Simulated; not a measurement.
# Bi4O10B2, r2SCAN: a self-consistent calculation at fixed positions

Program: an electronic-structure code (development build), plane waves with its own PAW datasets. The cell is a known structure type with other elements put in, then strained and with its atoms displaced. It was generated, and needn't be a real material.

## Input

Lengths are in Å, energies in eV and positions fractional. Keys for the starting density, mixing and convergence are left out.

```yaml
crystal:
  lattice:
    - [0.159467, 5.276778, -0.109851]
    - [7.695834, -2.410976, 0.330733]
    - [-0.189282, 0.107511, -5.070506]
  atoms:
    - { symbol: Bi, position: [0.372826, 0.334976, 0.728475] }
    - { symbol: Bi, position: [0.634103, 0.664822, 0.235341] }
    - { symbol: Bi, position: [0.041168, 0.669054, 0.769662] }
    - { symbol: Bi, position: [0.966954, 0.338358, 0.254342] }
    - { symbol: O, position: [0.57309, 0.983987, 0.447948] }
    - { symbol: O, position: [0.405923, 0.99712, 0.96505] }
    - { symbol: O, position: [0.276404, 0.197778, 0.340661] }
    - { symbol: O, position: [0.71701, 0.817597, 0.861597] }
    - { symbol: O, position: [0.058942, 0.790459, 0.309146] }
    - { symbol: O, position: [0.923303, 0.175263, 0.819879] }
    - { symbol: B, position: [0.67361, 0.002485, 0.810039] }
    - { symbol: B, position: [0.317688, 0.996571, 0.25349] }
    - { symbol: O, position: [0.750246, 0.51433, 0.527536] }
    - { symbol: O, position: [0.26548, 0.484027, 0.027094] }
    - { symbol: O, position: [0.210366, 0.488341, 0.505137] }
    - { symbol: O, position: [0.748071, 0.497415, 0.035891] }
kpoints:
  mp_grid: { grid: [4, 3, 4], shift: [0.0, 0.5, 0.0] }
magnetization:
  spin_polarized: false
scf:
  occupations: { method: fermi_dirac }
  lower_state_search: "off"
hamiltonian:
  pseudopotentials: { kind: paw }
  xc: r2scan
basis:
  ecutwfc: 500
```

## Result

- Free energy: -55634.0636 eV per cell, -3477.1290 eV per atom (its zero depends on the PAW datasets)
- Energy extrapolated to zero smearing: -55633.9641 eV per cell
- Valence electrons: 126
- k-points at the start of the run: 26
- Spin: not polarised

Electrons near each atom are the smooth valence density's integral over a sphere (radii in Å: Bi 1.40, O 0.95, B 1.15). The spheres may overlap, only waves up to 11 Å⁻¹ are summed, and the values aren't ionic charges.

| Atom | Electrons |
|---|---|
| Bi 1 | 12.92 |
| Bi 2 | 13.13 |
| Bi 3 | 12.77 |
| Bi 4 | 13.02 |
| O 5 | 5.53 |
| O 6 | 5.81 |
| O 7 | 5.69 |
| O 8 | 5.70 |
| O 9 | 5.59 |
| O 10 | 5.64 |
| B 11 | 3.13 |
| B 12 | 3.01 |
| O 13 | 5.79 |
| O 14 | 5.85 |
| O 15 | 5.90 |
| O 16 | 5.92 |

Long-wave Fourier components of the smooth valence density, as its integral over the cell times exp(-iG·r), in electrons:

| h k l | d, Å | Re | Im |
|---|---|---|---|
| 0 1 0 | 7.749 | -24.9 | 0.66 |
| 1 0 0 | 5.082 | 4.15 | -0.19 |
| 0 0 1 | 5.057 | 2.25 | -2.46 |
| 1 -1 0 | 4.895 | 4.45 | -0.09 |
| 0 1 -1 | 4.387 | 0.57 | 2.26 |
| 0 1 1 | 4.097 | 2.71 | 6.05 |
| 0 2 0 | 3.874 | -0.54 | 1.75 |
| 1 1 0 | 3.807 | -25.8 | 0.49 |
| 1 -1 1 | 3.638 | 3.89 | 1.86 |
| 1 0 1 | 3.620 | 3.96 | 3.93 |
| 1 -2 0 | 3.579 | -23.0 | 3.09 |
| 1 0 -1 | 3.551 | -5.22 | 4.31 |
| 1 -1 -1 | 3.407 | -2.73 | 1.61 |
| 0 2 -1 | 3.193 | -0.49 | -0.84 |

This state isn't known to be the ground state.
